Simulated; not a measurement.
# F6Al2Ir, r2SCAN: a self-consistent calculation at fixed positions

Program: an electronic-structure code (development build), plane waves with its own PAW datasets. The cell is a known structure type with other elements put in, at an estimated volume. It was generated, and needn't be a real material.

## Input

Lengths are in Å, energies in eV and positions fractional. Keys for the starting density, mixing and convergence are left out.

```yaml
crystal:
  lattice:
    - [5.147517, 0.0, 0.0]
    - [-2.573759, 4.457882, 0.0]
    - [0.0, 0.0, 4.135407]
  atoms:
    - { symbol: F, position: [0.1626, 0.8374, 0.226] }
    - { symbol: F, position: [0.1626, 0.3252, 0.226] }
    - { symbol: F, position: [0.6748, 0.8374, 0.226] }
    - { symbol: F, position: [0.8374, 0.1626, 0.774] }
    - { symbol: F, position: [0.3252, 0.1626, 0.774] }
    - { symbol: F, position: [0.8374, 0.6748, 0.774] }
    - { symbol: Al, position: [0.3333, 0.6667, 0.7088] }
    - { symbol: Al, position: [0.6667, 0.3333, 0.2912] }
    - { symbol: Ir, position: [0.0, 0.0, 0.0] }
kpoints:
  mp_grid: { grid: [4, 4, 4], shift: [0.0, 0.0, 0.0] }
magnetization:
  spin_polarized: false
scf:
  occupations: { method: fermi_dirac }
  lower_state_search: "off"
hamiltonian:
  pseudopotentials: { kind: paw }
  xc: r2scan
basis:
  ecutwfc: 500
```

## Result

- Free energy: -17876.3721 eV per cell, -1986.2636 eV per atom (its zero depends on the PAW datasets)
- Energy extrapolated to zero smearing: -17876.2955 eV per cell
- Valence electrons: 65
- k-points at the start of the run: 24
- Spin: not polarised

Electrons near each atom are the smooth valence density's integral over a sphere (radii in Å: F 0.96, Al 1.40, Ir 1.40). The spheres may overlap, only waves up to 11 Å⁻¹ are summed, and the values aren't ionic charges.

| Atom | Electrons |
|---|---|
| F 1 | 6.96 |
| F 2 | 6.96 |
| F 3 | 6.96 |
| F 4 | 6.96 |
| F 5 | 6.96 |
| F 6 | 6.96 |
| Al 7 | 1.67 |
| Al 8 | 1.67 |
| Ir 9 | 19.92 |

Long-wave Fourier components of the smooth valence density, as its integral over the cell times exp(-iG·r), in electrons:

| h k l | d, Å | Re | Im |
|---|---|---|---|
| 0 1 0 | 4.458 | 19.0 | 0.00 |
| 1 0 0 | 4.458 | 19.0 | 0.00 |
| 1 -1 0 | 4.458 | 19.0 | 0.00 |
| 0 0 1 | 4.135 | 17.4 | 0.00 |
| 0 1 1 | 3.032 | 19.0 | 0.00 |
| 0 1 -1 | 3.032 | 2.96 | 0.00 |
| 1 0 1 | 3.032 | 2.96 | 0.00 |
| 1 0 -1 | 3.032 | 19.0 | 0.00 |
| 1 -1 1 | 3.032 | 19.0 | 0.00 |
| 1 -1 -1 | 3.032 | 2.96 | 0.00 |
| 1 1 0 | 2.574 | -1.07 | 0.00 |
| 1 -2 0 | 2.574 | -1.07 | 0.00 |
| 2 -1 0 | 2.574 | -1.07 | 0.00 |
| 0 2 0 | 2.229 | -6.33 | 0.00 |

This state isn't known to be the ground state.
